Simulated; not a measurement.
# V2O6Mg, PBEsol: a self-consistent calculation at fixed positions

Program: an electronic-structure code (development build), plane waves with its own PAW datasets. The cell is a slab in vacuum. It was generated, and needn't be a real material.

## Input

Lengths are in Å, energies in eV and positions fractional. Keys for the starting density, mixing and convergence are left out.

```yaml
crystal:
  lattice:
    - [5.020355, 0.0, 0.0]
    - [-1.329561, 6.806934, 0.0]
    - [0.0, 0.0, 19.85059389]
  atoms:
    - { symbol: V, position: [0.144583, 0.597031, 0.48697667] }
    - { symbol: V, position: [0.586111, 0.253401, 0.49564032] }
    - { symbol: O, position: [0.473643, 0.614128, 0.51664408] }
    - { symbol: O, position: [0.286957, 0.223074, 0.45709178] }
    - { symbol: Mg, position: [0.700533, 0.827818, 0.57180122] }
    - { symbol: O, position: [0.785419, 0.417702, 0.42819878] }
    - { symbol: O, position: [0.93635, 0.401908, 0.54246068] }
    - { symbol: O, position: [0.051935, 0.822031, 0.50266102] }
    - { symbol: O, position: [0.678491, 0.023912, 0.49026921] }
kpoints:
  mp_grid: { grid: [4, 3, 1], shift: [0.5, 0.5, 0.0] }
magnetization:
  spin_polarized: false
scf:
  occupations: { method: fermi_dirac }
  lower_state_search: "off"
hamiltonian:
  pseudopotentials: { kind: paw }
  xc: pbesol
efield:
  axis: 3
  dipole_correction: true
basis:
  ecutwfc: 420
```

## Result

- Free energy: -11045.2944 eV per cell, -1227.2549 eV per atom (its zero depends on the PAW datasets)
- Energy extrapolated to zero smearing: -11045.2397 eV per cell
- Valence electrons: 72
- k-points at the start of the run: 6
- Spin: not polarised

Electrons near each atom are the smooth valence density's integral over a sphere (radii in Å: V 1.40, O 0.95, Mg 1.40). The spheres may overlap, only waves up to 11 Å⁻¹ are summed, and the values aren't ionic charges.

| Atom | Electrons |
|---|---|
| V 1 | 13.24 |
| V 2 | 13.65 |
| O 3 | 5.65 |
| O 4 | 5.57 |
| Mg 5 | 8.92 |
| O 6 | 5.43 |
| O 7 | 5.54 |
| O 8 | 5.56 |
| O 9 | 5.58 |

Long-wave Fourier components of the smooth valence density, as its integral over the cell times exp(-iG·r), in electrons:

| h k l | d, Å | Re | Im |
|---|---|---|---|
| 0 0 1 | 19.851 | -69.2 | 0.41 |
| 0 0 2 | 9.925 | 61.5 | -0.58 |
| 0 1 0 | 6.807 | -10.3 | -1.03 |
| 0 0 3 | 6.617 | -50.6 | 0.38 |
| 0 1 1 | 6.439 | 4.39 | 3.47 |
| 0 1 -1 | 6.439 | 15.5 | -1.18 |
| 0 1 2 | 5.614 | 1.13 | -5.33 |
| 0 1 -2 | 5.614 | -18.7 | 2.47 |
| 0 0 4 | 4.963 | 38.5 | 0.22 |
| 1 0 0 | 4.927 | -2.54 | 9.53 |
| 1 0 1 | 4.782 | -0.45 | -8.77 |
| 1 0 -1 | 4.782 | 5.51 | -7.84 |
| 0 1 3 | 4.745 | -5.17 | 5.98 |
| 0 1 -3 | 4.745 | 19.4 | -2.46 |

This state isn't known to be the ground state.
